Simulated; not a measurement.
# Ni8Pr4, PBE: a self-consistent calculation at fixed positions

Program: an electronic-structure code (development build), plane waves with its own PAW datasets. The cell matches entry 1538822 of the Crystallography Open Database, at 1.050 times its volume per atom.

## Input

Lengths are in Å, energies in eV and positions fractional. Keys for the starting density, mixing and convergence are left out.

```yaml
crystal:
  lattice:
    - [3.70168694, 3.70168694, 7.40337388]
    - [-3.70168694, 3.70168694, 0.0]
    - [3.70168694, 3.70168694, 0.0]
  atoms:
    - { symbol: Ni, position: [0.125, 0.5, 0.625], spin: 2.0 }
    - { symbol: Ni, position: [0.625, 0.0, 0.625], spin: 2.0 }
    - { symbol: Ni, position: [0.375, 0.75, 0.625], spin: 2.0 }
    - { symbol: Ni, position: [0.875, 0.25, 0.625], spin: 2.0 }
    - { symbol: Ni, position: [0.125, 0.5, 0.125], spin: 2.0 }
    - { symbol: Ni, position: [0.625, 0.0, 0.125], spin: 2.0 }
    - { symbol: Ni, position: [0.375, 0.25, 0.625], spin: 2.0 }
    - { symbol: Ni, position: [0.875, 0.75, 0.625], spin: 2.0 }
    - { symbol: Pr, position: [0.0, 0.0, 0.0], spin: 2.0 }
    - { symbol: Pr, position: [0.5, 0.5, 0.0], spin: 2.0 }
    - { symbol: Pr, position: [0.25, 0.0, 0.25], spin: 2.0 }
    - { symbol: Pr, position: [0.75, 0.5, 0.25], spin: 2.0 }
kpoints:
  mp_grid: { grid: [3, 4, 4], shift: [0.0, 0.5, 0.0] }
magnetization:
  spin_polarized: true
scf:
  occupations: { method: fermi_dirac }
hamiltonian:
  pseudopotentials: { kind: paw }
  xc: pbe
basis:
  ecutwfc: 420
```

## Result

- Free energy: -74460.3881 eV per cell, -6205.0323 eV per atom (its zero depends on the PAW datasets)
- Energy extrapolated to zero smearing: -74459.9253 eV per cell
- Valence electrons: 196
- k-points at the start of the run: 24 (the crystal's symmetry wasn't imposed)
- Spin: collinear
- Total spin moment of the cell: about 8.4 μB

Electrons near each atom are the smooth valence density's integral over a sphere (radii in Å: Ni 1.38, Pr 1.40). The spheres may overlap, only waves up to 11 Å⁻¹ are summed, and the values aren't ionic charges. The spin moments are the program's own, from other spheres that don't overlap.

| Atom | Electrons | Spin moment, μB |
|---|---|---|
| Ni 1 | 17.56 | -0.12 |
| Ni 2 | 17.56 | -0.12 |
| Ni 3 | 17.56 | -0.11 |
| Ni 4 | 17.56 | -0.11 |
| Ni 5 | 17.56 | -0.11 |
| Ni 6 | 17.56 | -0.11 |
| Ni 7 | 17.56 | -0.11 |
| Ni 8 | 17.56 | -0.11 |
| Pr 9 | 10.62 | 2.10 |
| Pr 10 | 10.62 | 2.10 |
| Pr 11 | 10.62 | 2.10 |
| Pr 12 | 10.62 | 2.10 |

Long-wave Fourier components of the smooth valence density, as its integral over the cell times exp(-iG·r), in electrons:

| h k l | d, Å | Re | Im |
|---|---|---|---|
| 1 1 0 | 4.274 | -27.4 | 27.4 |
| 1 -1 0 | 4.274 | -27.4 | 27.4 |
| 0 0 1 | 4.274 | -27.4 | 27.4 |
| 2 0 1 | 4.274 | -27.4 | -27.4 |
| 0 2 0 | 2.618 | 18.0 | 0.00 |
| 1 -1 -1 | 2.618 | 18.0 | 0.00 |
| 3 1 1 | 2.618 | 18.0 | 0.00 |
| 1 1 -1 | 2.618 | 18.0 | 0.00 |
| 3 -1 1 | 2.618 | 18.0 | 0.00 |
| 2 0 2 | 2.618 | 18.0 | 0.00 |
| 0 2 1 | 2.232 | 38.7 | -38.7 |
| 3 1 0 | 2.232 | 38.7 | 38.7 |
| 3 -1 0 | 2.232 | 38.7 | 38.7 |
| 0 2 -1 | 2.232 | 38.7 | 38.7 |

This state isn't known to be the ground state. An open f shell has many self-consistent states, and a run often ends in a higher one.
